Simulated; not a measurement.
# Na2As4Bi2K3Ho, PBE: a self-consistent calculation at fixed positions

Program: an electronic-structure code (development build), plane waves with its own PAW datasets. The cell is a crystal's, with a point defect. It was generated, and needn't be a real material.

## Input

Lengths are in Å, energies in eV and positions fractional. Keys for the starting density, mixing and convergence are left out.

```yaml
crystal:
  lattice:
    - [0.021884, 0.052698, 6.819572]
    - [6.935872, -0.113267, 0.021845]
    - [3.329121, 7.522876, -3.339475]
  atoms:
    - { symbol: Na, position: [0.253263, 0.002872, 0.013672] }
    - { symbol: Na, position: [0.749899, 0.988457, 0.005364] }
    - { symbol: As, position: [0.606358, 0.608165, 0.202585] }
    - { symbol: As, position: [0.410482, 0.383801, 0.804285] }
    - { symbol: As, position: [0.905602, 0.813422, 0.796168] }
    - { symbol: As, position: [0.108318, 0.17755, 0.20726] }
    - { symbol: Bi, position: [0.748275, 0.501187, 0.00649] }
    - { symbol: Bi, position: [0.246447, 0.494556, 0.000238] }
    - { symbol: K, position: [0.832107, 0.404334, 0.653184] }
    - { symbol: Ho, position: [0.170587, 0.598528, 0.3458] }
    - { symbol: K, position: [0.663667, 0.068323, 0.343228] }
    - { symbol: K, position: [0.320649, 0.948175, 0.653011] }
kpoints:
  mp_grid: { grid: [3, 3, 3], shift: [0.0, 0.5, 0.5] }
magnetization:
  spin_polarized: false
scf:
  occupations: { method: fermi_dirac }
  lower_state_search: "off"
hamiltonian:
  pseudopotentials: { kind: paw }
  xc: pbe
basis:
  ecutwfc: 420
```

## Result

- Free energy: -63123.1435 eV per cell, -5260.2620 eV per atom (its zero depends on the PAW datasets)
- Energy extrapolated to zero smearing: -63122.7283 eV per cell
- Valence electrons: 156
- k-points at the start of the run: 14
- Spin: not polarised

Electrons near each atom are the smooth valence density's integral over a sphere (radii in Å: Na 1.40, As 1.40, Bi 1.40, K 1.40, Ho 1.40). The spheres may overlap, only waves up to 11 Å⁻¹ are summed, and the values aren't ionic charges.

| Atom | Electrons |
|---|---|
| Na 1 | 8.34 |
| Na 2 | 8.33 |
| As 3 | 14.09 |
| As 4 | 14.06 |
| As 5 | 14.01 |
| As 6 | 14.02 |
| Bi 7 | 12.97 |
| Bi 8 | 12.96 |
| K 9 | 7.84 |
| Ho 10 | 18.85 |
| K 11 | 7.84 |
| K 12 | 7.84 |

Long-wave Fourier components of the smooth valence density, as its integral over the cell times exp(-iG·r), in electrons:

| h k l | d, Å | Re | Im |
|---|---|---|---|
| 0 0 1 | 7.602 | 35.6 | -11.2 |
| 0 1 0 | 6.389 | -25.8 | 5.68 |
| 1 0 0 | 6.258 | 5.13 | -9.78 |
| 0 1 1 | 6.230 | -7.48 | 3.49 |
| 1 0 -1 | 6.186 | 4.30 | 9.35 |
| 1 1 0 | 4.878 | 0.58 | 10.1 |
| 1 -1 -1 | 4.845 | 3.99 | -10.3 |
| 0 1 -1 | 4.158 | -5.58 | -9.11 |
| 1 -1 0 | 4.151 | 16.0 | -0.14 |
| 1 1 -1 | 4.128 | 15.4 | -4.44 |
| 1 0 1 | 4.098 | -11.2 | 1.79 |
| 1 1 1 | 4.083 | -18.2 | -4.81 |
| 1 0 -2 | 4.037 | -11.0 | -0.61 |
| 0 1 2 | 4.028 | -7.08 | -10.7 |

This state isn't known to be the ground state.
